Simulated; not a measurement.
# Cr4V2C4, PBE: a self-consistent calculation at fixed positions

Program: an electronic-structure code (development build), plane waves with its own PAW datasets. The cell is strained, with displaced atoms. It was generated, and needn't be a real material.

## Input

Lengths are in Å, energies in eV and positions fractional. Keys for the starting density, mixing and convergence are left out.

```yaml
crystal:
  lattice:
    - [2.701678, 0.049835, 0.05187]
    - [1.269783, -4.530703, -0.10005]
    - [-0.127203, -0.189954, -6.880793]
  atoms:
    - { symbol: Cr, position: [0.122395, 0.720694, 0.931181] }
    - { symbol: Cr, position: [0.866795, 0.277813, 0.434142] }
    - { symbol: Cr, position: [0.84754, 0.28493, 0.063827] }
    - { symbol: Cr, position: [0.135887, 0.714445, 0.569798] }
    - { symbol: V, position: [0.413716, 0.199948, 0.760313] }
    - { symbol: V, position: [0.578947, 0.814329, 0.237124] }
    - { symbol: C, position: [0.734262, 0.496772, 0.75662] }
    - { symbol: C, position: [0.260827, 0.503623, 0.247114] }
    - { symbol: C, position: [0.504645, 0.002581, 0.011414] }
    - { symbol: C, position: [0.496133, 0.010853, 0.49762] }
kpoints:
  mp_grid: { grid: [7, 4, 3], shift: [0.0, 0.0, 0.0] }
magnetization:
  spin_polarized: false
scf:
  occupations: { method: fermi_dirac }
  lower_state_search: "off"
hamiltonian:
  pseudopotentials: { kind: paw }
  xc: pbe
basis:
  ecutwfc: 420
```

## Result

- Free energy: -20339.7004 eV per cell, -2033.9700 eV per atom (its zero depends on the PAW datasets)
- Energy extrapolated to zero smearing: -20339.5949 eV per cell
- Valence electrons: 98
- k-points at the start of the run: 43
- Spin: not polarised

Electrons near each atom are the smooth valence density's integral over a sphere (radii in Å: Cr 1.40, V 1.40, C 1.06). The spheres may overlap, only waves up to 11 Å⁻¹ are summed, and the values aren't ionic charges.

| Atom | Electrons |
|---|---|
| Cr 1 | 14.62 |
| Cr 2 | 14.77 |
| Cr 3 | 14.73 |
| Cr 4 | 14.53 |
| V 5 | 13.76 |
| V 6 | 13.88 |
| C 7 | 4.21 |
| C 8 | 4.10 |
| C 9 | 4.63 |
| C 10 | 4.38 |

Long-wave Fourier components of the smooth valence density, as its integral over the cell times exp(-iG·r), in electrons:

| h k l | d, Å | Re | Im |
|---|---|---|---|
| 0 0 1 | 6.870 | 2.03 | 0.36 |
| 0 1 0 | 4.548 | -1.77 | -0.62 |
| 0 1 1 | 3.891 | 1.33 | -0.84 |
| 0 1 -1 | 3.701 | -0.72 | 1.65 |
| 0 0 2 | 3.435 | 9.01 | -0.39 |
| 0 1 2 | 2.815 | 0.95 | -0.69 |
| 0 1 -2 | 2.672 | -3.97 | -0.63 |
| 1 0 0 | 2.612 | 4.82 | 0.69 |
| 1 1 0 | 2.563 | 5.45 | 1.38 |
| 1 0 -1 | 2.484 | -14.6 | 0.22 |
| 1 1 -1 | 2.417 | 15.1 | 0.27 |
| 1 0 1 | 2.402 | 12.0 | 2.12 |
| 1 1 1 | 2.387 | -16.1 | 0.64 |
| 0 0 3 | 2.290 | -2.79 | -0.14 |

This state isn't known to be the ground state.
